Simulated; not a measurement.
# WC, PBE with spin-orbit coupling: a self-consistent calculation at fixed positions

Program: an electronic-structure code (development build), plane waves with its own PAW datasets. The cell matches entry 2100642 of the Crystallography Open Database, at 1.003 times its volume per atom.

## Input

Lengths are in Å, energies in eV and positions fractional. Keys for the starting density, mixing and convergence are left out.

```yaml
crystal:
  lattice:
    - [2.898603, 0.0, 0.0]
    - [-1.449301, 2.510264, 0.0]
    - [0.0, 0.0, 2.841451]
  atoms:
    - { symbol: W, position: [0.0, 0.0, 0.0], spin: 1, spin_axis: [0.0, 0.0, 1.0] }
    - { symbol: C, position: [0.6667, 0.3333, 0.5] }
kpoints:
  mp_grid: { grid: [7, 7, 6], shift: [0.0, 0.0, 0.0] }
magnetization:
  noncollinear: true
  spin_orbit: true
scf:
  occupations: { method: fermi_dirac }
hamiltonian:
  pseudopotentials: { kind: paw_fr }
  xc: pbe
basis:
  ecutwfc: 420
```

## Result

- Free energy: -10660.6690 eV per cell, -5330.3345 eV per atom (its zero depends on the PAW datasets)
- Energy extrapolated to zero smearing: -10660.6627 eV per cell
- Valence electrons: 18
- k-points at the start of the run: 112
- Spin: spinor wavefunctions, with every site's spin moment under 0.01 μB

Electrons near each atom are the smooth valence density's integral over a sphere (radii in Å: W 1.40, C 1.06). The spheres may overlap, only waves up to 11 Å⁻¹ are summed, and the values aren't ionic charges.

| Atom | Electrons |
|---|---|
| W 1 | 13.00 |
| C 2 | 4.10 |

Long-wave Fourier components of the smooth valence density, as its integral over the cell times exp(-iG·r), in electrons:

| h k l | d, Å | Re | Im |
|---|---|---|---|
| 0 0 1 | 2.841 | 4.62 | 0.00 |
| 0 1 0 | 2.510 | 4.83 | -1.61 |
| 1 0 0 | 2.510 | 4.83 | 1.61 |
| 1 -1 0 | 2.510 | 4.83 | -1.61 |
| 0 1 1 | 1.881 | 3.91 | 0.92 |
| 0 1 -1 | 1.881 | 3.91 | 0.92 |
| 1 0 1 | 1.881 | 3.91 | -0.92 |
| 1 0 -1 | 1.881 | 3.91 | -0.92 |
| 1 -1 1 | 1.881 | 3.91 | 0.92 |
| 1 -1 -1 | 1.881 | 3.91 | 0.92 |
| 1 1 0 | 1.449 | 2.03 | 0.00 |
| 1 -2 0 | 1.449 | 2.03 | 0.00 |
| 2 -1 0 | 1.449 | 2.03 | 0.00 |
| 0 0 2 | 1.421 | 1.88 | 0.00 |

This state isn't known to be the ground state.
